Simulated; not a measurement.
# Ga2Rb2Mn2, r2SCAN: a self-consistent calculation at fixed positions

Program: an electronic-structure code (development build), plane waves with its own PAW datasets. The cell is a known structure type with other elements put in, then strained and with its atoms displaced. It was generated, and needn't be a real material.

## Input

Lengths are in Å, energies in eV and positions fractional. Keys for the starting density, mixing and convergence are left out.

```yaml
crystal:
  lattice:
    - [4.486182, -0.049562, 0.021899]
    - [-0.049562, 4.533161, 0.016226]
    - [0.039164, 0.029019, 8.076235]
  atoms:
    - { symbol: Ga, position: [0.004047, 0.52295, 0.169041] }
    - { symbol: Ga, position: [0.496832, 0.02675, 0.828494] }
    - { symbol: Rb, position: [0.916126, 0.537257, 0.626514] }
    - { symbol: Rb, position: [0.52248, 0.055895, 0.332854] }
    - { symbol: Mn, position: [0.051932, 0.04994, 0.955056] }
    - { symbol: Mn, position: [0.572933, 0.517815, 0.005145] }
kpoints:
  mp_grid: { grid: [4, 4, 3], shift: [0.5, 0.5, 0.5] }
magnetization:
  spin_polarized: false
scf:
  occupations: { method: fermi_dirac, width: 0.0475 }
  lower_state_search: "off"
hamiltonian:
  pseudopotentials: { kind: paw }
  xc: r2scan
basis:
  ecutwfc: 500
```

## Result

- Free energy: -21938.4770 eV per cell, -3656.4128 eV per atom (its zero depends on the PAW datasets)
- Energy extrapolated to zero smearing: -21938.4435 eV per cell
- Valence electrons: 74
- k-points at the start of the run: 24
- Spin: not polarised

Electrons near each atom are the smooth valence density's integral over a sphere (radii in Å: Ga 1.40, Rb 1.40, Mn 1.40). The spheres may overlap, only waves up to 11 Å⁻¹ are summed, and the values aren't ionic charges.

| Atom | Electrons |
|---|---|
| Ga 1 | 12.03 |
| Ga 2 | 12.18 |
| Rb 3 | 7.49 |
| Rb 4 | 7.49 |
| Mn 5 | 14.18 |
| Mn 6 | 14.15 |

Long-wave Fourier components of the smooth valence density, as its integral over the cell times exp(-iG·r), in electrons:

| h k l | d, Å | Re | Im |
|---|---|---|---|
| 0 0 1 | 8.076 | 30.3 | 2.39 |
| 0 1 0 | 4.532 | -0.80 | -3.43 |
| 1 0 0 | 4.485 | -0.08 | 4.93 |
| 0 0 2 | 4.038 | 7.73 | 4.77 |
| 0 1 1 | 3.965 | 1.45 | 11.1 |
| 0 1 -1 | 3.940 | -1.31 | -15.6 |
| 1 0 1 | 3.938 | -0.43 | -7.46 |
| 1 0 -1 | 3.905 | -0.27 | 5.62 |
| 1 -1 0 | 3.224 | -5.48 | -10.9 |
| 1 1 0 | 3.154 | -9.15 | -8.45 |
| 0 1 2 | 3.026 | 2.30 | 27.9 |
| 1 0 2 | 3.016 | 4.94 | -15.0 |
| 0 1 -2 | 3.004 | -10.4 | -29.2 |
| 1 -1 1 | 2.996 | 17.0 | 1.43 |

This state isn't known to be the ground state.
